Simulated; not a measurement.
# O2Se6Na6P2, PBE: a self-consistent calculation at fixed positions

Program: an electronic-structure code (development build), plane waves with its own PAW datasets. The cell is a known structure type with other elements put in, then strained and with its atoms displaced. It was generated, and needn't be a real material.

## Input

Lengths are in Å, energies in eV and positions fractional. Keys for the starting density, mixing and convergence are left out.

```yaml
crystal:
  lattice:
    - [5.087366, 6.097298, 0.040011]
    - [5.022265, -6.043676, -0.049458]
    - [0.005892, -0.045968, -6.216772]
  atoms:
    - { symbol: O, position: [0.808346, 0.202747, 0.366495] }
    - { symbol: O, position: [0.183074, 0.813755, 0.887352] }
    - { symbol: Se, position: [0.623403, 0.404048, 0.721034] }
    - { symbol: Se, position: [0.384605, 0.636571, 0.207589] }
    - { symbol: Na, position: [0.342859, 0.074765, 0.73874] }
    - { symbol: Na, position: [0.663257, 0.920208, 0.255059] }
    - { symbol: Na, position: [0.912338, 0.714135, 0.768189] }
    - { symbol: Na, position: [0.106915, 0.344649, 0.296235] }
    - { symbol: Se, position: [0.685435, 0.973733, 0.75145] }
    - { symbol: Se, position: [0.294717, 0.05603, 0.26502] }
    - { symbol: Se, position: [0.040978, 0.321679, 0.78445] }
    - { symbol: Se, position: [0.953573, 0.697216, 0.241471] }
    - { symbol: P, position: [0.786408, 0.228163, 0.64684] }
    - { symbol: P, position: [0.214421, 0.819112, 0.144464] }
    - { symbol: Na, position: [0.350915, 0.620428, 0.702585] }
    - { symbol: Na, position: [0.650877, 0.376143, 0.209621] }
kpoints:
  mp_grid: { grid: [3, 3, 3], shift: [0.0, 0.0, 0.0] }
magnetization:
  spin_polarized: false
scf:
  occupations: { method: fermi_dirac }
  lower_state_search: "off"
hamiltonian:
  pseudopotentials: { kind: paw }
  xc: pbe
basis:
  ecutwfc: 420
```

## Result

- Free energy: -44390.3577 eV per cell, -2774.3974 eV per atom (its zero depends on the PAW datasets)
- Energy extrapolated to zero smearing: -44390.3577 eV per cell
- Valence electrons: 172
- k-points at the start of the run: 14
- Spin: not polarised

Electrons near each atom are the smooth valence density's integral over a sphere (radii in Å: O 0.95, Se 1.40, Na 1.40, P 1.39). The spheres may overlap, only waves up to 11 Å⁻¹ are summed, and the values aren't ionic charges.

| Atom | Electrons |
|---|---|
| O 1 | 5.64 |
| O 2 | 5.78 |
| Se 3 | 15.22 |
| Se 4 | 15.19 |
| Na 5 | 8.24 |
| Na 6 | 8.25 |
| Na 7 | 8.28 |
| Na 8 | 8.24 |
| Se 9 | 15.23 |
| Se 10 | 15.34 |
| Se 11 | 15.12 |
| Se 12 | 15.14 |
| P 13 | 5.61 |
| P 14 | 6.25 |
| Na 15 | 8.19 |
| Na 16 | 8.28 |

Long-wave Fourier components of the smooth valence density, as its integral over the cell times exp(-iG·r), in electrons:

| h k l | d, Å | Re | Im |
|---|---|---|---|
| 1 0 0 | 7.809 | -1.68 | 0.01 |
| 0 1 0 | 7.728 | -2.10 | 1.62 |
| 0 0 1 | 6.216 | 1.85 | -0.37 |
| 1 -1 0 | 6.070 | -18.4 | -1.46 |
| 1 1 0 | 5.055 | 0.97 | -0.86 |
| 1 0 -1 | 4.883 | 20.9 | -7.83 |
| 0 1 1 | 4.870 | 15.4 | 12.4 |
| 1 0 1 | 4.845 | -14.8 | -9.87 |
| 0 1 -1 | 4.818 | -17.7 | 14.6 |
| 1 -1 -1 | 4.375 | 7.64 | -3.00 |
| 1 -1 1 | 4.311 | -9.08 | -5.71 |
| 1 1 1 | 3.926 | -1.90 | 1.43 |
| 1 1 -1 | 3.918 | 5.46 | -0.85 |
| 2 0 0 | 3.905 | -13.4 | -2.42 |

This state isn't known to be the ground state.
